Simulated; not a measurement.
# Ag2N2Mn6, r2SCAN: a self-consistent calculation at fixed positions

Program: an electronic-structure code (development build), plane waves with its own PAW datasets. The cell is strained, with displaced atoms. It was generated, and needn't be a real material.

## Input

Lengths are in Å, energies in eV and positions fractional. Keys for the starting density, mixing and convergence are left out.

```yaml
crystal:
  lattice:
    - [4.035698, 0.048428, -4.041912]
    - [0.005898, 4.300721, -0.042529]
    - [4.085536, -0.036631, 4.09175]
  atoms:
    - { symbol: Ag, position: [0.993427, 0.00531, 0.004384] }
    - { symbol: Ag, position: [0.499278, 0.040324, 0.523274] }
    - { symbol: "N", position: [0.989175, 0.489769, 0.50392] }
    - { symbol: "N", position: [0.513099, 0.503403, 0.014441] }
    - { symbol: Mn, position: [0.249323, 0.50869, 0.773856] }
    - { symbol: Mn, position: [0.705677, 0.476183, 0.234601] }
    - { symbol: Mn, position: [0.020058, 0.979049, 0.487373] }
    - { symbol: Mn, position: [0.504851, 0.018222, 0.998536] }
    - { symbol: Mn, position: [0.258631, 0.505567, 0.254637] }
    - { symbol: Mn, position: [0.734909, 0.482204, 0.794556] }
kpoints:
  mp_grid: { grid: [3, 4, 3], shift: [0.5, 0.5, 0.5] }
magnetization:
  spin_polarized: false
scf:
  occupations: { method: fermi_dirac, width: 0.0569 }
  lower_state_search: "off"
hamiltonian:
  pseudopotentials: { kind: paw }
  xc: r2scan
basis:
  ecutwfc: 500
```

## Result

- Free energy: -39391.5140 eV per cell, -3939.1514 eV per atom (its zero depends on the PAW datasets)
- Energy extrapolated to zero smearing: -39391.4176 eV per cell
- Valence electrons: 138
- k-points at the start of the run: 18
- Spin: not polarised

Electrons near each atom are the smooth valence density's integral over a sphere (radii in Å: Ag 1.40, N 1.02, Mn 1.40). The spheres may overlap, only waves up to 11 Å⁻¹ are summed, and the values aren't ionic charges.

| Atom | Electrons |
|---|---|
| Ag 1 | 18.10 |
| Ag 2 | 18.10 |
| N 3 | 4.76 |
| N 4 | 5.29 |
| Mn 5 | 14.37 |
| Mn 6 | 15.10 |
| Mn 7 | 14.22 |
| Mn 8 | 14.38 |
| Mn 9 | 14.47 |
| Mn 10 | 14.79 |

Long-wave Fourier components of the smooth valence density, as the integral over the cell of the density times exp(-iG·r), in electrons:

| h k l | d, Å | Re | Im |
|---|---|---|---|
| 0 0 1 | 5.782 | 6.82 | 0.16 |
| 1 0 0 | 5.711 | -5.73 | -0.56 |
| 0 1 0 | 4.300 | -2.40 | -6.47 |
| 1 0 -1 | 4.066 | -2.37 | 5.99 |
| 1 0 1 | 4.060 | -2.74 | 5.39 |
| 0 1 -1 | 3.471 | -4.85 | -1.42 |
| 1 1 0 | 3.463 | 9.13 | 5.58 |
| 0 1 1 | 3.430 | -4.90 | 1.56 |
| 1 -1 0 | 3.408 | 0.86 | -6.48 |
| 1 1 -1 | 2.985 | 11.7 | 2.16 |
| 1 1 1 | 2.957 | 11.6 | -9.96 |
| 1 -1 1 | 2.948 | 10.9 | -2.66 |
| 1 -1 -1 | 2.925 | 10.5 | 8.61 |
| 0 0 2 | 2.891 | 12.2 | 3.86 |

This state isn't known to be the ground state. Spin polarisation was switched off, and a magnetic state may lie much lower.
